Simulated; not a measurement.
# AuDyPb, PBE: a self-consistent calculation at fixed positions

Program: an electronic-structure code (development build), plane waves with its own PAW datasets. The cell is a crystal's, with a point defect. It was generated, and needn't be a real material.

## Input

Lengths are in Å, energies in eV and positions fractional. Keys for the starting density, mixing and convergence are left out.

```yaml
crystal:
  lattice:
    - [-0.156869, 3.396161, 3.414875]
    - [3.250014, -0.093151, 3.351157]
    - [3.228929, 3.311358, -0.072067]
  atoms:
    - { symbol: Au, position: [0.909344, 0.049756, 0.089183] }
    - { symbol: Dy, position: [0.491803, 0.37168, 0.56375] }
    - { symbol: Pb, position: [0.281314, 0.22653, 0.250409] }
kpoints:
  mp_grid: { grid: [5, 5, 5], shift: [0.0, 0.5, 0.0] }
magnetization:
  spin_polarized: false
scf:
  occupations: { method: fermi_dirac }
  lower_state_search: "off"
hamiltonian:
  pseudopotentials: { kind: paw }
  xc: pbe
basis:
  ecutwfc: 420
```

## Result

- Free energy: -35656.4678 eV per cell, -11885.4893 eV per atom (its zero depends on the PAW datasets)
- Energy extrapolated to zero smearing: -35656.0837 eV per cell
- Valence electrons: 53
- k-points at the start of the run: 63
- Spin: not polarised

Electrons near each atom are the smooth valence density's integral over a sphere (radii in Å: Au 1.40, Dy 1.40, Pb 1.40). The spheres may overlap, only waves up to 11 Å⁻¹ are summed, and the values aren't ionic charges.

| Atom | Electrons |
|---|---|
| Au 1 | 17.99 |
| Dy 2 | 18.17 |
| Pb 3 | 12.48 |

Long-wave Fourier components of the smooth valence density, as the integral over the cell of the density times exp(-iG·r), in electrons:

| h k l | d, Å | Re | Im |
|---|---|---|---|
| 1 0 0 | 4.019 | -4.80 | -2.47 |
| 0 1 0 | 3.919 | 4.55 | -24.5 |
| 0 0 1 | 3.885 | -1.68 | -11.1 |
| 1 1 1 | 3.775 | 0.72 | -1.45 |
| 1 1 0 | 3.417 | 13.0 | 14.2 |
| 1 0 1 | 3.397 | 17.6 | -2.89 |
| 0 1 1 | 3.312 | 12.4 | -5.56 |
| 1 -1 0 | 2.437 | 19.2 | -2.09 |
| 1 0 -1 | 2.428 | 19.2 | 12.0 |
| 0 1 -1 | 2.414 | 18.4 | 13.1 |
| 2 1 1 | 2.404 | 23.6 | 6.20 |
| 1 2 1 | 2.332 | 15.7 | 5.20 |
| 1 1 2 | 2.311 | 21.0 | -6.39 |
| 2 1 0 | 2.085 | 0.55 | 2.68 |

This state isn't known to be the ground state. Spin polarisation was switched off, and a magnetic state may lie much lower.
